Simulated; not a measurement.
# Ag2Hg2As2S6, PBE: a self-consistent calculation at fixed positions

Program: an electronic-structure code (development build), plane waves with its own PAW datasets. The cell is strained, with displaced atoms. It was generated, and needn't be a real material. It carries a charge of +1 e.

## Input

Lengths are in Å, energies in eV and positions fractional. Keys for the starting density, mixing and convergence are left out.

```yaml
crystal:
  lattice:
    - [-7.748306, -0.003336, 0.022934]
    - [-1.42646, -5.646882, 3.013496]
    - [-1.42159, 5.638235, 2.999555]
  atoms:
    - { symbol: Ag, position: [0.76611, 0.945369, 0.0471] }
    - { symbol: Ag, position: [0.199716, 0.034719, 0.00116] }
    - { symbol: Hg, position: [0.21025, 0.689642, 0.353858] }
    - { symbol: Hg, position: [0.747777, 0.350203, 0.671794] }
    - { symbol: As, position: [0.703101, 0.672111, 0.381012] }
    - { symbol: As, position: [0.172618, 0.402235, 0.682357] }
    - { symbol: S, position: [0.570538, 0.429127, 0.419097] }
    - { symbol: S, position: [0.091197, 0.420821, 0.370785] }
    - { symbol: S, position: [0.045156, 0.194826, 0.75701] }
    - { symbol: S, position: [0.53104, 0.756753, 0.207828] }
    - { symbol: S, position: [0.566858, 0.05813, 0.824169] }
    - { symbol: S, position: [0.109068, 0.765424, 0.008899] }
kpoints:
  mp_grid: { grid: [3, 4, 4], shift: [0.0, 0.0, 0.0] }
magnetization:
  spin_polarized: false
scf:
  occupations: { method: fermi_dirac }
  lower_state_search: "off"
hamiltonian:
  pseudopotentials: { kind: paw }
  xc: pbe
total_charge: 1
basis:
  ecutwfc: 420
```

## Result

- Free energy: -57939.1630 eV per cell, -4828.2636 eV per atom (its zero depends on the PAW datasets)
- Energy extrapolated to zero smearing: -57939.0839 eV per cell
- Valence electrons: 143
- k-points at the start of the run: 26
- Spin: not polarised

Electrons near each atom are the smooth valence density's integral over a sphere (radii in Å: Ag 1.40, Hg 1.40, As 1.40, S 1.32). The spheres may overlap, only waves up to 11 Å⁻¹ are summed, and the values aren't ionic charges.

| Atom | Electrons |
|---|---|
| Ag 1 | 17.93 |
| Ag 2 | 18.40 |
| Hg 3 | 18.65 |
| Hg 4 | 18.44 |
| As 5 | 14.30 |
| As 6 | 14.48 |
| S 7 | 5.33 |
| S 8 | 5.59 |
| S 9 | 5.51 |
| S 10 | 5.41 |
| S 11 | 5.10 |
| S 12 | 5.76 |

Long-wave Fourier components of the smooth valence density, as the integral over the cell of the density times exp(-iG·r), in electrons:

| h k l | d, Å | Re | Im |
|---|---|---|---|
| 1 0 0 | 6.993 | 12.5 | 0.26 |
| 0 1 -1 | 5.643 | 8.63 | 5.26 |
| 1 1 0 | 5.311 | 3.73 | -5.55 |
| 0 1 0 | 5.306 | -2.84 | 6.96 |
| 1 0 1 | 5.301 | 1.07 | 3.70 |
| 0 0 1 | 5.295 | 0.13 | -2.00 |
| 1 -1 1 | 4.392 | 18.3 | -10.6 |
| 1 1 -1 | 4.391 | -11.4 | 6.65 |
| 2 1 0 | 3.620 | 1.19 | 1.25 |
| 2 0 1 | 3.618 | -2.20 | 8.26 |
| 1 -1 0 | 3.616 | -2.20 | 6.43 |
| 1 0 -1 | 3.612 | 8.88 | -9.64 |
| 2 0 0 | 3.496 | -54.2 | -41.3 |
| 1 1 1 | 3.327 | 2.24 | 1.68 |

This state isn't known to be the ground state.
